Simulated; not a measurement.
# Si8Co2Ce3, PBE: a self-consistent calculation at fixed positions

Program: an electronic-structure code (development build), plane waves with its own PAW datasets. The cell is a known structure type with other elements put in, then strained and with its atoms displaced. It was generated, and needn't be a real material.

## Input

Lengths are in Å, energies in eV and positions fractional. Keys for the starting density, mixing and convergence are left out.

```yaml
crystal:
  lattice:
    - [4.18017, -0.007229, -0.002882]
    - [2.113051, -12.984289, -0.017241]
    - [0.002948, -0.005087, -4.263968]
  atoms:
    - { symbol: Si, position: [0.405695, 0.186057, 0.988209] }
    - { symbol: Si, position: [0.568904, 0.8158, 0.975055] }
    - { symbol: Si, position: [0.467923, 0.090121, 0.501367] }
    - { symbol: Si, position: [0.54279, 0.910529, 0.491744] }
    - { symbol: Si, position: [0.244618, 0.544996, 0.992493] }
    - { symbol: Si, position: [0.757905, 0.453061, 0.020181] }
    - { symbol: Co, position: [0.154353, 0.725153, 0.014006] }
    - { symbol: Co, position: [0.855546, 0.267899, 0.004481] }
    - { symbol: Ce, position: [0.975891, 0.98755, 0.004176] }
    - { symbol: Si, position: [0.073204, 0.8238, 0.512134] }
    - { symbol: Si, position: [0.878883, 0.18914, 0.505717] }
    - { symbol: Ce, position: [0.296581, 0.374868, 0.476125] }
    - { symbol: Ce, position: [0.709454, 0.629988, 0.523596] }
kpoints:
  mp_grid: { grid: [5, 2, 4], shift: [0.0, 0.5, 0.5] }
magnetization:
  spin_polarized: false
scf:
  occupations: { method: fermi_dirac }
  lower_state_search: "off"
hamiltonian:
  pseudopotentials: { kind: paw }
  xc: pbe
basis:
  ecutwfc: 420
```

## Result

- Free energy: -35072.8462 eV per cell, -2697.9112 eV per atom (its zero depends on the PAW datasets)
- Energy extrapolated to zero smearing: -35072.5779 eV per cell
- Valence electrons: 102
- k-points at the start of the run: 20
- Spin: not polarised

Electrons near each atom are the smooth valence density's integral over a sphere (radii in Å: Si 1.40, Co 1.39, Ce 1.40). The spheres may overlap, only waves up to 11 Å⁻¹ are summed, and the values aren't ionic charges.

| Atom | Electrons |
|---|---|
| Si 1 | 3.52 |
| Si 2 | 3.58 |
| Si 3 | 3.71 |
| Si 4 | 3.83 |
| Si 5 | 3.58 |
| Si 6 | 3.54 |
| Co 7 | 16.93 |
| Co 8 | 17.03 |
| Ce 9 | 9.40 |
| Si 10 | 3.58 |
| Si 11 | 3.52 |
| Ce 12 | 9.33 |
| Ce 13 | 9.32 |

Long-wave Fourier components of the smooth valence density, as its integral over the cell times exp(-iG·r), in electrons:

| h k l | d, Å | Re | Im |
|---|---|---|---|
| 0 1 0 | 12.981 | -3.78 | 0.83 |
| 0 2 0 | 6.490 | -22.2 | 0.62 |
| 0 3 0 | 4.327 | 17.7 | 2.53 |
| 0 0 1 | 4.264 | 22.1 | -1.42 |
| 1 1 0 | 4.129 | 18.0 | 1.98 |
| 1 0 0 | 4.125 | 16.1 | 0.99 |
| 0 1 1 | 4.054 | 4.23 | 0.74 |
| 0 1 -1 | 4.048 | 6.00 | -0.18 |
| 1 2 0 | 3.769 | -7.38 | 1.18 |
| 1 -1 0 | 3.759 | -11.2 | 1.77 |
| 0 2 1 | 3.568 | -17.3 | 0.44 |
| 0 2 -1 | 3.560 | -20.5 | -1.16 |
| 1 3 0 | 3.262 | -15.6 | 2.26 |
| 1 -2 0 | 3.251 | -13.0 | 0.17 |

This state isn't known to be the ground state.
